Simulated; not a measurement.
# NaO2Cu, a composed functional: a self-consistent calculation at fixed positions

Program: an electronic-structure code (development build), plane waves with its own PAW datasets. The cell is strained, with displaced atoms. It was generated, and needn't be a real material.

## Input

Lengths are in Å, energies in eV and positions fractional. Keys for the starting density, mixing and convergence are left out.

```yaml
crystal:
  lattice:
    - [-0.00804, 2.764794, 0.007966]
    - [3.212689, -1.39169, 0.007398]
    - [-0.077153, 1.367351, -5.270447]
  atoms:
    - { symbol: Na, position: [0.48562, 0.512419, 0.503022] }
    - { symbol: O, position: [0.386633, 0.878452, 0.212533] }
    - { symbol: O, position: [0.657356, 0.093962, 0.779682] }
    - { symbol: Cu, position: [0.975475, 0.993951, 0.005696] }
kpoints:
  mp_grid: { grid: [7, 6, 4], shift: [0.5, 0.5, 0.0] }
magnetization:
  spin_polarized: false
scf:
  occupations: { method: fermi_dirac }
  lower_state_search: "off"
hamiltonian:
  pseudopotentials: { kind: paw }
  xc: { exchange: { b88: 0.48, rpw86: 0.52 }, correlation: pbe }
basis:
  ecutwfc: 420
```

## Result

- Free energy: -9276.7187 eV per cell, -2319.1797 eV per atom (its zero depends on the PAW datasets)
- Energy extrapolated to zero smearing: -9276.7155 eV per cell
- Valence electrons: 40
- k-points at the start of the run: 84
- Spin: not polarised

Electrons near each atom are the smooth valence density's integral over a sphere (radii in Å: Na 1.40, O 0.95, Cu 1.40). The spheres may overlap, only waves up to 11 Å⁻¹ are summed, and the values aren't ionic charges.

| Atom | Electrons |
|---|---|
| Na 1 | 8.42 |
| O 2 | 5.73 |
| O 3 | 5.64 |
| Cu 4 | 20.02 |

Long-wave Fourier components of the smooth valence density, as its integral over the cell times exp(-iG·r), in electrons:

| h k l | d, Å | Re | Im |
|---|---|---|---|
| 0 0 1 | 5.274 | 11.5 | -0.39 |
| 0 1 0 | 3.208 | 15.1 | 1.73 |
| 0 1 -1 | 2.762 | 16.4 | 0.41 |
| 0 1 1 | 2.720 | 26.4 | 0.11 |
| 0 0 2 | 2.637 | 12.3 | -1.57 |
| 1 -1 1 | 2.474 | 4.16 | 0.71 |
| 1 -1 0 | 2.473 | 11.6 | 4.26 |
| 1 0 0 | 2.470 | 1.77 | 2.14 |
| 1 0 1 | 2.457 | 12.3 | 2.75 |
| 1 0 -1 | 2.067 | 20.7 | 2.15 |
| 1 -1 2 | 2.063 | 22.3 | 0.29 |
| 1 -1 -1 | 2.060 | 5.90 | 0.76 |
| 0 1 -2 | 2.055 | 0.06 | 1.25 |
| 1 0 2 | 2.044 | 7.92 | 0.49 |

This state isn't known to be the ground state.
